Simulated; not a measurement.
# Hg8O4Cl4, a composed functional: a self-consistent calculation at fixed positions

Program: an electronic-structure code (development build), plane waves with its own PAW datasets. The cell is a crystal's, with a point defect. It was generated, and needn't be a real material.

## Input

Lengths are in Å, energies in eV and positions fractional. Keys for the starting density, mixing and convergence are left out.

```yaml
crystal:
  lattice:
    - [-0.016507, 6.052798, 0.035834]
    - [2.1318, -2.998513, 5.658071]
    - [7.661756, -0.055114, -5.634508]
  atoms:
    - { symbol: Hg, position: [0.493568, 0.52338, 0.503286] }
    - { symbol: Hg, position: [0.976442, 0.490928, 0.005594] }
    - { symbol: Hg, position: [0.630578, 0.048164, 0.74869] }
    - { symbol: Hg, position: [0.397292, 0.005035, 0.228007] }
    - { symbol: O, position: [0.7135, 0.153561, 0.961693] }
    - { symbol: O, position: [0.559679, 0.828576, 0.540659] }
    - { symbol: Cl, position: [0.236708, 0.839876, 0.997127] }
    - { symbol: O, position: [0.367132, 0.16338, 0.485345] }
    - { symbol: Cl, position: [0.466421, 0.37017, 0.156192] }
    - { symbol: Cl, position: [0.142891, 0.603132, 0.36271] }
    - { symbol: Cl, position: [0.490911, 0.63967, 0.846044] }
    - { symbol: O, position: [0.914013, 0.371802, 0.637841] }
    - { symbol: Hg, position: [0.303463, 0.141591, 0.934071] }
    - { symbol: Hg, position: [0.12586, 0.928925, 0.608448] }
    - { symbol: Hg, position: [0.719659, 0.908186, 0.081596] }
    - { symbol: Hg, position: [0.828755, 0.064319, 0.389704] }
kpoints:
  mp_grid: { grid: [4, 3, 2], shift: [0.5, 0.5, 0.0] }
magnetization:
  spin_polarized: false
scf:
  occupations: { method: fermi_dirac }
  lower_state_search: "off"
hamiltonian:
  pseudopotentials: { kind: paw }
  xc: { exchange: rpw86, correlation: lyp }
basis:
  ecutwfc: 420
```

## Result

- Free energy: -117704.6477 eV per cell, -7356.5405 eV per atom (its zero depends on the PAW datasets)
- Energy extrapolated to zero smearing: -117704.5969 eV per cell
- Valence electrons: 212
- k-points at the start of the run: 12
- Spin: not polarised

Electrons near each atom are the smooth valence density's integral over a sphere (radii in Å: Hg 1.40, O 0.95, Cl 1.28). The spheres may overlap, only waves up to 11 Å⁻¹ are summed, and the values aren't ionic charges.

| Atom | Electrons |
|---|---|
| Hg 1 | 18.79 |
| Hg 2 | 18.68 |
| Hg 3 | 18.78 |
| Hg 4 | 18.74 |
| O 5 | 5.73 |
| O 6 | 5.71 |
| Cl 7 | 6.89 |
| O 8 | 5.48 |
| Cl 9 | 6.40 |
| Cl 10 | 6.16 |
| Cl 11 | 6.26 |
| O 12 | 5.30 |
| Hg 13 | 18.97 |
| Hg 14 | 18.43 |
| Hg 15 | 18.67 |
| Hg 16 | 18.40 |

Long-wave Fourier components of the smooth valence density, as its integral over the cell times exp(-iG·r), in electrons:

| h k l | d, Å | Re | Im |
|---|---|---|---|
| 0 0 1 | 9.150 | 6.59 | 0.11 |
| 0 1 0 | 5.831 | 51.8 | -7.40 |
| 0 1 -1 | 5.667 | -1.14 | -5.72 |
| 1 0 0 | 5.386 | -26.4 | 2.26 |
| 1 -1 0 | 5.358 | -17.2 | 4.68 |
| 1 0 -1 | 4.940 | 3.60 | -0.76 |
| 1 -1 1 | 4.879 | -18.2 | -8.72 |
| 0 0 2 | 4.575 | 39.7 | -7.32 |
| 1 -1 -1 | 4.405 | -30.2 | -7.43 |
| 0 1 1 | 4.403 | 5.48 | -8.23 |
| 1 0 1 | 4.391 | 5.70 | 3.80 |
| 0 1 -2 | 4.197 | -47.1 | 8.67 |
| 1 0 -2 | 3.744 | 11.0 | -1.91 |
| 1 -1 2 | 3.700 | 12.3 | -1.57 |

This state isn't known to be the ground state.
